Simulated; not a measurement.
# Sb2Ag5, PBE: a self-consistent calculation at fixed positions

Program: an electronic-structure code (development build), plane waves with its own PAW datasets. The cell is a crystal's, with a point defect. It was generated, and needn't be a real material.

## Input

Lengths are in Å, energies in eV and positions fractional. Keys for the starting density, mixing and convergence are left out.

```yaml
crystal:
  lattice:
    - [5.843394, 0.080297, -0.009664]
    - [0.070159, 5.060582, 0.004713]
    - [-0.007789, 0.004347, 4.691012]
  atoms:
    - { symbol: Sb, position: [0.966086, 0.974182, 0.980852] }
    - { symbol: Sb, position: [0.458541, 0.024632, 0.987561] }
    - { symbol: Ag, position: [0.26896, 0.480267, 0.004123] }
    - { symbol: Ag, position: [0.762764, 0.492446, 0.008414] }
    - { symbol: Ag, position: [0.990376, 0.642043, 0.536055] }
    - { symbol: Ag, position: [0.243901, 0.157382, 0.512404] }
    - { symbol: Ag, position: [0.724865, 0.140419, 0.548496] }
kpoints:
  mp_grid: { grid: [3, 4, 4], shift: [0.0, 0.0, 0.5] }
magnetization:
  spin_polarized: false
scf:
  occupations: { method: fermi_dirac, width: 0.0435 }
  lower_state_search: "off"
hamiltonian:
  pseudopotentials: { kind: paw }
  xc: pbe
basis:
  ecutwfc: 420
```

## Result

- Free energy: -50919.3572 eV per cell, -7274.1939 eV per atom (its zero depends on the PAW datasets)
- Energy extrapolated to zero smearing: -50919.3526 eV per cell
- Valence electrons: 125
- k-points at the start of the run: 24
- Spin: not polarised

Electrons near each atom are the smooth valence density's integral over a sphere (radii in Å: Sb 1.40, Ag 1.40). The spheres may overlap, only waves up to 11 Å⁻¹ are summed, and the values aren't ionic charges.

| Atom | Electrons |
|---|---|
| Sb 1 | 13.29 |
| Sb 2 | 13.33 |
| Ag 3 | 18.19 |
| Ag 4 | 18.15 |
| Ag 5 | 18.14 |
| Ag 6 | 18.19 |
| Ag 7 | 18.20 |

Long-wave Fourier components of the smooth valence density, as its integral over the cell times exp(-iG·r), in electrons:

| h k l | d, Å | Re | Im |
|---|---|---|---|
| 1 0 0 | 5.842 | 14.3 | 0.30 |
| 0 1 0 | 5.059 | 0.52 | -16.1 |
| 0 0 1 | 4.691 | 8.57 | 10.6 |
| 1 1 0 | 3.878 | -13.4 | 16.1 |
| 1 -1 0 | 3.773 | -5.96 | -15.9 |
| 1 0 -1 | 3.664 | -9.77 | -3.49 |
| 1 0 1 | 3.652 | -15.7 | 2.48 |
| 0 1 1 | 3.443 | -14.0 | 13.1 |
| 0 1 -1 | 3.437 | -17.1 | 4.58 |
| 1 1 -1 | 2.990 | 14.4 | -8.57 |
| 1 1 1 | 2.988 | 4.38 | -8.33 |
| 1 -1 -1 | 2.945 | 7.94 | 10.5 |
| 1 -1 1 | 2.935 | 9.49 | 3.34 |
| 2 0 0 | 2.921 | -20.5 | 9.59 |

This state isn't known to be the ground state.
